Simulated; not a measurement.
# Mo2Te2Pt2, PBE: a self-consistent calculation at fixed positions

Program: an electronic-structure code (development build), plane waves with its own PAW datasets. The cell is a known structure type with other elements put in, then strained and with its atoms displaced. It was generated, and needn't be a real material.

## Input

Lengths are in Å, energies in eV and positions fractional. Keys for the starting density, mixing and convergence are left out.

```yaml
crystal:
  lattice:
    - [5.186446, 0.168488, 0.022706]
    - [0.162343, 5.232039, -0.050911]
    - [0.038296, -0.089116, 8.85834]
  atoms:
    - { symbol: Mo, position: [0.024141, 0.927335, 0.505889] }
    - { symbol: Mo, position: [0.535285, 0.443328, 0.437856] }
    - { symbol: Te, position: [0.009704, 0.986942, 0.967884] }
    - { symbol: Te, position: [0.485731, 0.472, 0.971181] }
    - { symbol: Pt, position: [0.018872, 0.435742, 0.302108] }
    - { symbol: Pt, position: [0.483521, 0.020816, 0.695851] }
kpoints:
  mp_grid: { grid: [4, 4, 2], shift: [0.5, 0.5, 0.5] }
magnetization:
  spin_polarized: false
scf:
  occupations: { method: fermi_dirac }
  lower_state_search: "off"
hamiltonian:
  pseudopotentials: { kind: paw }
  xc: pbe
basis:
  ecutwfc: 420
```

## Result

- Free energy: -48905.3561 eV per cell, -8150.8927 eV per atom (its zero depends on the PAW datasets)
- Energy extrapolated to zero smearing: -48905.0995 eV per cell
- Valence electrons: 96
- k-points at the start of the run: 16
- Spin: not polarised

Electrons near each atom are the smooth valence density's integral over a sphere (radii in Å: Mo 1.40, Te 1.40, Pt 1.40). The spheres may overlap, only waves up to 11 Å⁻¹ are summed, and the values aren't ionic charges.

| Atom | Electrons |
|---|---|
| Mo 1 | 11.90 |
| Mo 2 | 11.96 |
| Te 3 | 13.76 |
| Te 4 | 13.76 |
| Pt 5 | 16.59 |
| Pt 6 | 16.50 |

Long-wave Fourier components of the smooth valence density, as its integral over the cell times exp(-iG·r), in electrons:

| h k l | d, Å | Re | Im |
|---|---|---|---|
| 0 0 1 | 8.857 | -6.71 | 1.17 |
| 0 1 0 | 5.223 | 0.80 | -8.07 |
| 1 0 0 | 5.179 | 0.14 | -4.52 |
| 0 1 -1 | 4.539 | 4.16 | -29.9 |
| 1 0 1 | 4.489 | 0.37 | -23.5 |
| 0 1 1 | 4.460 | -5.56 | 29.8 |
| 1 0 -1 | 4.452 | -1.76 | 20.8 |
| 0 0 2 | 4.428 | 17.8 | 15.2 |
| 1 1 0 | 3.800 | 14.4 | 3.85 |
| 1 -1 0 | 3.566 | 12.9 | -9.04 |
| 1 1 -1 | 3.502 | 15.7 | -0.24 |
| 1 1 1 | 3.483 | 8.14 | 0.76 |
| 0 1 -2 | 3.412 | -3.17 | 25.9 |
| 1 0 2 | 3.382 | 1.41 | 9.60 |

This state isn't known to be the ground state.
